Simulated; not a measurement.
# WBr6Rb2, a composed functional: a self-consistent calculation at fixed positions

Program: an electronic-structure code (development build), plane waves with its own PAW datasets. The cell is a known structure type with other elements put in, then strained and with its atoms displaced. It was generated, and needn't be a real material.

## Input

Lengths are in Å, energies in eV and positions fractional. Keys for the starting density, mixing and convergence are left out.

```yaml
crystal:
  lattice:
    - [0.014423, 5.263969, 5.319962]
    - [5.26367, -0.046719, 5.381105]
    - [5.286817, 5.348258, -0.069865]
  atoms:
    - { symbol: W, position: [0.035185, 0.938781, 0.013535] }
    - { symbol: Br, position: [0.756268, 0.214128, 0.247714] }
    - { symbol: Br, position: [0.249132, 0.709159, 0.257547] }
    - { symbol: Br, position: [0.212622, 0.735903, 0.789009] }
    - { symbol: Br, position: [0.722764, 0.234795, 0.806916] }
    - { symbol: Br, position: [0.275398, 0.233281, 0.745653] }
    - { symbol: Br, position: [0.76075, 0.793034, 0.21003] }
    - { symbol: Rb, position: [0.251853, 0.246279, 0.208983] }
    - { symbol: Rb, position: [0.737908, 0.736858, 0.747314] }
kpoints:
  mp_grid: { grid: [3, 3, 3], shift: [0.5, 0.5, 0.5] }
magnetization:
  spin_polarized: false
scf:
  occupations: { method: fermi_dirac, width: 0.1246 }
  lower_state_search: "off"
hamiltonian:
  pseudopotentials: { kind: paw }
  xc: { exchange: r2scan, correlation: pbesol }
basis:
  ecutwfc: 500
```

## Result

- Free energy: -33783.1567 eV per cell, -3753.6841 eV per atom (its zero depends on the PAW datasets)
- Energy extrapolated to zero smearing: -33782.9462 eV per cell
- Valence electrons: 74
- k-points at the start of the run: 14
- Spin: not polarised

Electrons near each atom are the smooth valence density's integral over a sphere (radii in Å: W 1.40, Br 1.40, Rb 1.40). The spheres may overlap, only waves up to 11 Å⁻¹ are summed, and the values aren't ionic charges.

| Atom | Electrons |
|---|---|
| W 1 | 12.41 |
| Br 2 | 6.14 |
| Br 3 | 6.18 |
| Br 4 | 6.32 |
| Br 5 | 6.13 |
| Br 6 | 6.09 |
| Br 7 | 6.31 |
| Rb 8 | 7.46 |
| Rb 9 | 7.45 |

Long-wave Fourier components of the smooth valence density, as its integral over the cell times exp(-iG·r), in electrons:

| h k l | d, Å | Re | Im |
|---|---|---|---|
| 0 0 1 | 6.218 | 17.8 | -1.04 |
| 0 1 0 | 6.182 | 12.4 | 3.74 |
| 1 1 1 | 6.112 | 13.7 | 0.83 |
| 1 0 0 | 6.090 | 10.7 | -2.24 |
| 1 1 0 | 5.384 | 7.82 | 8.24 |
| 1 0 1 | 5.328 | 7.95 | -4.34 |
| 0 1 1 | 5.268 | 8.04 | 0.63 |
| 0 1 -1 | 3.834 | 11.1 | 4.12 |
| 1 0 -1 | 3.768 | 11.3 | 0.30 |
| 1 2 1 | 3.763 | 10.3 | 7.50 |
| 1 1 2 | 3.759 | 11.1 | 5.18 |
| 2 1 1 | 3.742 | 10.8 | 3.38 |
| 1 -1 0 | 3.733 | 9.80 | -4.45 |
| 1 1 -1 | 3.263 | 6.40 | 3.66 |

This state isn't known to be the ground state.
